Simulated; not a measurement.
# Ta4Sb8Co4, a composed functional: a self-consistent calculation at fixed positions

Program: an electronic-structure code (development build), plane waves with its own PAW datasets. The cell is a known structure type with other elements put in, at an estimated volume. It was generated, and needn't be a real material.

## Input

Lengths are in Å, energies in eV and positions fractional. Keys for the starting density, mixing and convergence are left out.

```yaml
crystal:
  lattice:
    - [7.925348, 0.0, 0.0]
    - [0.0, 6.090417, 0.0]
    - [-3.415189, 0.0, 6.764145]
  atoms:
    - { symbol: Ta, position: [0.4904, 0.4846, 0.1994] }
    - { symbol: Ta, position: [0.5096, 0.9846, 0.3006] }
    - { symbol: Ta, position: [0.5096, 0.5154, 0.8006] }
    - { symbol: Ta, position: [0.4904, 0.0154, 0.6994] }
    - { symbol: Sb, position: [0.1804, 0.7501, 0.091] }
    - { symbol: Sb, position: [0.8196, 0.2501, 0.409] }
    - { symbol: Sb, position: [0.8196, 0.2499, 0.909] }
    - { symbol: Sb, position: [0.1804, 0.7499, 0.591] }
    - { symbol: Sb, position: [0.7276, 0.7431, 0.6378] }
    - { symbol: Sb, position: [0.2724, 0.2431, 0.8622] }
    - { symbol: Sb, position: [0.2724, 0.2569, 0.3622] }
    - { symbol: Sb, position: [0.7276, 0.7569, 0.1378] }
    - { symbol: Co, position: [0.3985, 0.6526, 0.4442] }
    - { symbol: Co, position: [0.6015, 0.1526, 0.0558] }
    - { symbol: Co, position: [0.6015, 0.3474, 0.5558] }
    - { symbol: Co, position: [0.3985, 0.8474, 0.9442] }
kpoints:
  mp_grid: { grid: [3, 3, 3], shift: [0.5, 0.0, 0.5] }
magnetization:
  spin_polarized: false
scf:
  occupations: { method: fermi_dirac, width: 0.0441 }
  lower_state_search: "off"
hamiltonian:
  pseudopotentials: { kind: paw }
  xc: { exchange: pbe, correlation: pbe }
basis:
  ecutwfc: 420
```

## Result

- Free energy: -112108.1597 eV per cell, -7006.7600 eV per atom (its zero depends on the PAW datasets)
- Energy extrapolated to zero smearing: -112108.1160 eV per cell
- Valence electrons: 240
- k-points at the start of the run: 10
- Spin: not polarised

Electrons near each atom are the smooth valence density's integral over a sphere (radii in Å: Ta 1.40, Sb 1.40, Co 1.39). The spheres may overlap, only waves up to 11 Å⁻¹ are summed, and the values aren't ionic charges.

| Atom | Electrons |
|---|---|
| Ta 1 | 11.50 |
| Ta 2 | 11.50 |
| Ta 3 | 11.50 |
| Ta 4 | 11.50 |
| Sb 5 | 13.28 |
| Sb 6 | 13.28 |
| Sb 7 | 13.28 |
| Sb 8 | 13.28 |
| Sb 9 | 13.38 |
| Sb 10 | 13.38 |
| Sb 11 | 13.38 |
| Sb 12 | 13.38 |
| Co 13 | 17.47 |
| Co 14 | 17.47 |
| Co 15 | 17.47 |
| Co 16 | 17.47 |

Long-wave Fourier components of the smooth valence density, as its integral over the cell times exp(-iG·r), in electrons:

| h k l | d, Å | Re | Im |
|---|---|---|---|
| 1 0 0 | 7.075 | -81.5 | 0.00 |
| 1 1 0 | 4.616 | 24.9 | 0.00 |
| 1 -1 0 | 4.616 | -24.9 | 0.00 |
| 0 1 1 | 4.526 | 21.5 | 0.00 |
| 0 1 -1 | 4.526 | 21.5 | 0.00 |
| 1 1 -1 | 4.474 | -24.6 | 0.00 |
| 1 -1 -1 | 4.474 | -24.6 | 0.00 |
| 1 0 -2 | 3.787 | -26.0 | 0.00 |
| 2 0 0 | 3.537 | -17.2 | 0.00 |
| 0 0 2 | 3.382 | 26.8 | 0.00 |
| 1 1 1 | 3.378 | -4.85 | 0.00 |
| 1 -1 1 | 3.378 | -4.85 | 0.00 |
| 2 1 -1 | 3.314 | 12.0 | 0.00 |
| 2 -1 -1 | 3.314 | 12.0 | 0.00 |

This state isn't known to be the ground state.
